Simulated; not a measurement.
# Cl6Pt2Mn, a composed functional: a self-consistent calculation at fixed positions

Program: an electronic-structure code (development build), plane waves with its own PAW datasets. The cell is a known structure type with other elements put in, at an estimated volume. It was generated, and needn't be a real material.

## Input

Lengths are in Å, energies in eV and positions fractional. Keys for the starting density, mixing and convergence are left out.

```yaml
crystal:
  lattice:
    - [0.0, 4.51367973, 4.51367973]
    - [4.51367973, 0.0, 4.51367973]
    - [4.51367973, 4.51367973, 0.0]
  atoms:
    - { symbol: Cl, position: [0.764, 0.236, 0.236] }
    - { symbol: Cl, position: [0.236, 0.764, 0.236] }
    - { symbol: Cl, position: [0.236, 0.764, 0.764] }
    - { symbol: Cl, position: [0.764, 0.236, 0.764] }
    - { symbol: Cl, position: [0.236, 0.236, 0.764] }
    - { symbol: Cl, position: [0.764, 0.764, 0.236] }
    - { symbol: Pt, position: [0.25, 0.25, 0.25] }
    - { symbol: Pt, position: [0.75, 0.75, 0.75] }
    - { symbol: Mn, position: [0.0, 0.0, 0.0] }
kpoints:
  mp_grid: { grid: [4, 4, 4], shift: [0.0, 0.0, 0.0] }
magnetization:
  spin_polarized: false
scf:
  occupations: { method: fermi_dirac, width: 0.0719 }
  lower_state_search: "off"
hamiltonian:
  pseudopotentials: { kind: paw }
  xc: { exchange: r2scan, correlation: pbe }
basis:
  ecutwfc: 500
```

## Result

- Free energy: -35472.2488 eV per cell, -3941.3610 eV per atom (its zero depends on the PAW datasets)
- Energy extrapolated to zero smearing: -35472.1359 eV per cell
- Valence electrons: 93
- k-points at the start of the run: 8
- Spin: not polarised

Electrons near each atom are the smooth valence density's integral over a sphere (radii in Å: Cl 1.28, Pt 1.40, Mn 1.40). The spheres may overlap, only waves up to 11 Å⁻¹ are summed, and the values aren't ionic charges.

| Atom | Electrons |
|---|---|
| Cl 1 | 6.28 |
| Cl 2 | 6.28 |
| Cl 3 | 6.28 |
| Cl 4 | 6.28 |
| Cl 5 | 6.28 |
| Cl 6 | 6.28 |
| Pt 7 | 16.38 |
| Pt 8 | 16.38 |
| Mn 9 | 15.82 |

Long-wave Fourier components of the smooth valence density, as its integral over the cell times exp(-iG·r), in electrons:

| h k l | d, Å | Re | Im |
|---|---|---|---|
| 0 0 1 | 5.212 | 15.9 | 0.00 |
| 0 1 0 | 5.212 | 15.9 | 0.00 |
| 1 0 0 | 5.212 | 15.9 | 0.00 |
| 1 1 1 | 5.212 | 15.9 | 0.00 |
| 0 1 1 | 4.514 | -5.45 | 0.00 |
| 1 0 1 | 4.514 | -5.45 | 0.00 |
| 1 1 0 | 4.514 | -5.45 | 0.00 |
| 0 1 -1 | 3.192 | 26.2 | 0.00 |
| 1 0 -1 | 3.192 | 26.2 | 0.00 |
| 1 1 2 | 3.192 | 26.2 | 0.00 |
| 1 -1 0 | 3.192 | 26.2 | 0.00 |
| 1 2 1 | 3.192 | 26.2 | 0.00 |
| 2 1 1 | 3.192 | 26.2 | 0.00 |
| 0 1 2 | 2.722 | 9.19 | 0.00 |

This state isn't known to be the ground state.
